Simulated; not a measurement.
# Os2P4, r2SCAN: a self-consistent calculation at fixed positions

Program: an electronic-structure code (development build), plane waves with its own PAW datasets. The cell matches entry 4340965 of the Crystallography Open Database, at 1.003 times its volume per atom.

## Input

Lengths are in Å, energies in eV and positions fractional. Keys for the starting density, mixing and convergence are left out.

```yaml
crystal:
  lattice:
    - [5.08999867, 0.0, 0.0]
    - [0.0, 5.88028346, 0.0]
    - [0.0, 0.0, 2.90735502]
  atoms:
    - { symbol: Os, position: [0.0, 0.0, 0.0] }
    - { symbol: Os, position: [0.5, 0.5, 0.5] }
    - { symbol: P, position: [0.1614, 0.3725, 0.0] }
    - { symbol: P, position: [0.8386, 0.6275, 0.0] }
    - { symbol: P, position: [0.6614, 0.1275, 0.5] }
    - { symbol: P, position: [0.3386, 0.8725, 0.5] }
kpoints:
  mp_grid: { grid: [4, 3, 6], shift: [0.5, 0.5, 0.5] }
magnetization:
  spin_polarized: false
scf:
  occupations: { method: fermi_dirac }
  lower_state_search: "off"
hamiltonian:
  pseudopotentials: { kind: paw }
  xc: r2scan
basis:
  ecutwfc: 500
```

## Result

- Free energy: -25835.5490 eV per cell, -4305.9248 eV per atom (its zero depends on the PAW datasets)
- Energy extrapolated to zero smearing: -25835.5487 eV per cell
- Valence electrons: 52
- k-points at the start of the run: 12
- Spin: not polarised

Electrons near each atom are the smooth valence density's integral over a sphere (radii in Å: Os 1.40, P 1.39). The spheres may overlap, only waves up to 11 Å⁻¹ are summed, and the values aren't ionic charges.

| Atom | Electrons |
|---|---|
| Os 1 | 15.41 |
| Os 2 | 15.41 |
| P 3 | 5.10 |
| P 4 | 5.10 |
| P 5 | 5.10 |
| P 6 | 5.10 |

Long-wave Fourier components of the smooth valence density, as its integral over the cell times exp(-iG·r), in electrons:

| h k l | d, Å | Re | Im |
|---|---|---|---|
| 1 1 0 | 3.849 | 18.6 | 0.00 |
| 1 -1 0 | 3.849 | 18.6 | 0.00 |
| 0 2 0 | 2.940 | 17.5 | 0.00 |
| 0 1 1 | 2.606 | 12.2 | 0.00 |
| 0 1 -1 | 2.606 | 12.2 | 0.00 |
| 1 2 0 | 2.546 | 3.64 | 0.00 |
| 1 -2 0 | 2.546 | -3.64 | 0.00 |
| 2 0 0 | 2.545 | 12.9 | 0.00 |
| 1 0 1 | 2.525 | 17.4 | 0.00 |
| 1 0 -1 | 2.525 | 17.4 | 0.00 |
| 2 1 0 | 2.336 | -2.14 | 0.00 |
| 2 -1 0 | 2.336 | 2.14 | 0.00 |
| 1 1 1 | 2.320 | -1.94 | 0.00 |
| 1 1 -1 | 2.320 | -1.94 | 0.00 |

This state isn't known to be the ground state.
